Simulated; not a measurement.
# Cs2InAgCl6, PBEsol: a self-consistent calculation at fixed positions

Program: an electronic-structure code (development build), plane waves with its own PAW datasets. The cell is strained, with displaced atoms. It was generated, and needn't be a real material.

## Input

Lengths are in Å, energies in eV and positions fractional. Keys for the starting density, mixing and convergence are left out.

```yaml
crystal:
  lattice:
    - [-0.00783, 5.072141, 5.499464]
    - [5.27852, 0.194112, 5.297523]
    - [5.484177, 5.075856, -0.011545]
  atoms:
    - { symbol: Cs, position: [0.238627, 0.261022, 0.248349] }
    - { symbol: Cs, position: [0.75751, 0.781216, 0.750475] }
    - { symbol: In, position: [0.00364, 0.984777, 0.00519] }
    - { symbol: Ag, position: [0.470896, 0.521504, 0.499345] }
    - { symbol: Cl, position: [0.714979, 0.266554, 0.244126] }
    - { symbol: Cl, position: [0.256766, 0.778275, 0.195718] }
    - { symbol: Cl, position: [0.215652, 0.73226, 0.797595] }
    - { symbol: Cl, position: [0.808968, 0.229852, 0.766182] }
    - { symbol: Cl, position: [0.215415, 0.2743, 0.759298] }
    - { symbol: Cl, position: [0.743139, 0.7487, 0.256061] }
kpoints:
  mp_grid: { grid: [3, 3, 3], shift: [0.0, 0.5, 0.0] }
magnetization:
  spin_polarized: false
scf:
  occupations: { method: fermi_dirac }
  lower_state_search: "off"
hamiltonian:
  pseudopotentials: { kind: paw }
  xc: pbesol
basis:
  ecutwfc: 420
```

## Result

- Free energy: -30596.7643 eV per cell, -3059.6764 eV per atom (its zero depends on the PAW datasets)
- Energy extrapolated to zero smearing: -30596.7643 eV per cell
- Valence electrons: 92
- k-points at the start of the run: 14
- Spin: not polarised

Electrons near each atom are the smooth valence density's integral over a sphere (radii in Å: Cs 1.40, In 1.40, Ag 1.40, Cl 1.28). The spheres may overlap, only waves up to 11 Å⁻¹ are summed, and the values aren't ionic charges.

| Atom | Electrons |
|---|---|
| Cs 1 | 6.68 |
| Cs 2 | 6.68 |
| In 3 | 11.72 |
| Ag 4 | 17.85 |
| Cl 5 | 6.17 |
| Cl 6 | 6.31 |
| Cl 7 | 6.24 |
| Cl 8 | 6.34 |
| Cl 9 | 6.20 |
| Cl 10 | 6.18 |

Long-wave Fourier components of the smooth valence density, as its integral over the cell times exp(-iG·r), in electrons:

| h k l | d, Å | Re | Im |
|---|---|---|---|
| 1 1 1 | 6.132 | -4.24 | -0.53 |
| 0 0 1 | 6.131 | -1.19 | -0.37 |
| 1 0 0 | 6.124 | -2.02 | -3.55 |
| 0 1 0 | 5.825 | -5.54 | 3.11 |
| 1 1 0 | 5.398 | 25.5 | 2.26 |
| 0 1 1 | 5.379 | 25.9 | 1.24 |
| 1 0 1 | 4.972 | 26.2 | 5.00 |
| 1 0 -1 | 3.890 | 23.2 | -5.07 |
| 1 2 1 | 3.735 | 21.9 | -3.59 |
| 2 1 1 | 3.728 | 22.8 | 6.71 |
| 1 1 2 | 3.725 | 23.6 | -0.11 |
| 0 1 -1 | 3.590 | 22.0 | 0.53 |
| 1 -1 0 | 3.582 | 21.6 | 5.93 |
| 2 1 0 | 3.288 | -5.05 | -2.93 |

This state isn't known to be the ground state.
